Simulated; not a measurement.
# Cu5Dy, PBE: a self-consistent calculation at fixed positions

Program: an electronic-structure code (development build), plane waves with its own PAW datasets. The cell matches entry 1524135 of the Crystallography Open Database, at 0.976 times its volume per atom.

## Input

Lengths are in Å, energies in eV and positions fractional. Keys for the starting density, mixing and convergence are left out.

```yaml
crystal:
  lattice:
    - [0.0, 3.48483552, 3.48483552]
    - [3.48483552, 0.0, 3.48483552]
    - [3.48483552, 3.48483552, 0.0]
  atoms:
    - { symbol: Cu, position: [0.625, 0.625, 0.625] }
    - { symbol: Cu, position: [0.125, 0.625, 0.625] }
    - { symbol: Cu, position: [0.625, 0.625, 0.125] }
    - { symbol: Cu, position: [0.625, 0.125, 0.625] }
    - { symbol: Dy, position: [0.0, 0.0, 0.0] }
    - { symbol: Cu, position: [0.25, 0.25, 0.25] }
kpoints:
  mp_grid: { grid: [5, 5, 5], shift: [0.0, 0.0, 0.0] }
magnetization:
  spin_polarized: true
scf:
  occupations: { method: fermi_dirac, width: 0.0634 }
hamiltonian:
  pseudopotentials: { kind: paw }
  xc: pbe
basis:
  ecutwfc: 420
```

## Result

- Free energy: -43732.0214 eV per cell, -7288.6702 eV per atom (its zero depends on the PAW datasets)
- Energy extrapolated to zero smearing: -43731.9601 eV per cell
- Valence electrons: 115
- k-points at the start of the run: 63 (the crystal's symmetry wasn't imposed)
- Spin: collinear
- Total spin moment of the cell: about 4.9 μB

Electrons near each atom are the smooth valence density's integral over a sphere (radii in Å: Cu 1.40, Dy 1.40). The spheres may overlap, only waves up to 11 Å⁻¹ are summed, and the values aren't ionic charges. The spin moments are the program's own, from other spheres that don't overlap.

| Atom | Electrons | Spin moment, μB |
|---|---|---|
| Cu 1 | 18.85 | 0.01 |
| Cu 2 | 18.85 | 0.01 |
| Cu 3 | 18.85 | 0.01 |
| Cu 4 | 18.85 | 0.01 |
| Dy 5 | 17.76 | 4.74 |
| Cu 6 | 18.24 | 0.00 |

Long-wave Fourier components of the smooth valence density, as its integral over the cell times exp(-iG·r), in electrons:

| h k l | d, Å | Re | Im |
|---|---|---|---|
| 0 0 1 | 4.024 | -7.94 | 6.72 |
| 0 1 0 | 4.024 | -7.94 | 6.72 |
| 1 0 0 | 4.024 | -7.94 | 6.72 |
| 1 1 1 | 4.024 | -7.94 | -6.72 |
| 0 1 1 | 3.485 | -1.64 | 0.00 |
| 1 0 1 | 3.485 | -1.64 | 0.00 |
| 1 1 0 | 3.485 | -1.64 | 0.00 |
| 0 1 -1 | 2.464 | 23.8 | 0.00 |
| 1 0 -1 | 2.464 | 23.8 | 0.00 |
| 1 1 2 | 2.464 | 23.8 | 0.00 |
| 1 2 1 | 2.464 | 23.8 | 0.00 |
| 1 -1 0 | 2.464 | 23.8 | 0.00 |
| 2 1 1 | 2.464 | 23.8 | 0.00 |
| 1 1 -1 | 2.101 | 25.7 | -28.4 |

This state isn't known to be the ground state. An open f shell has many self-consistent states, and a run often ends in a higher one.
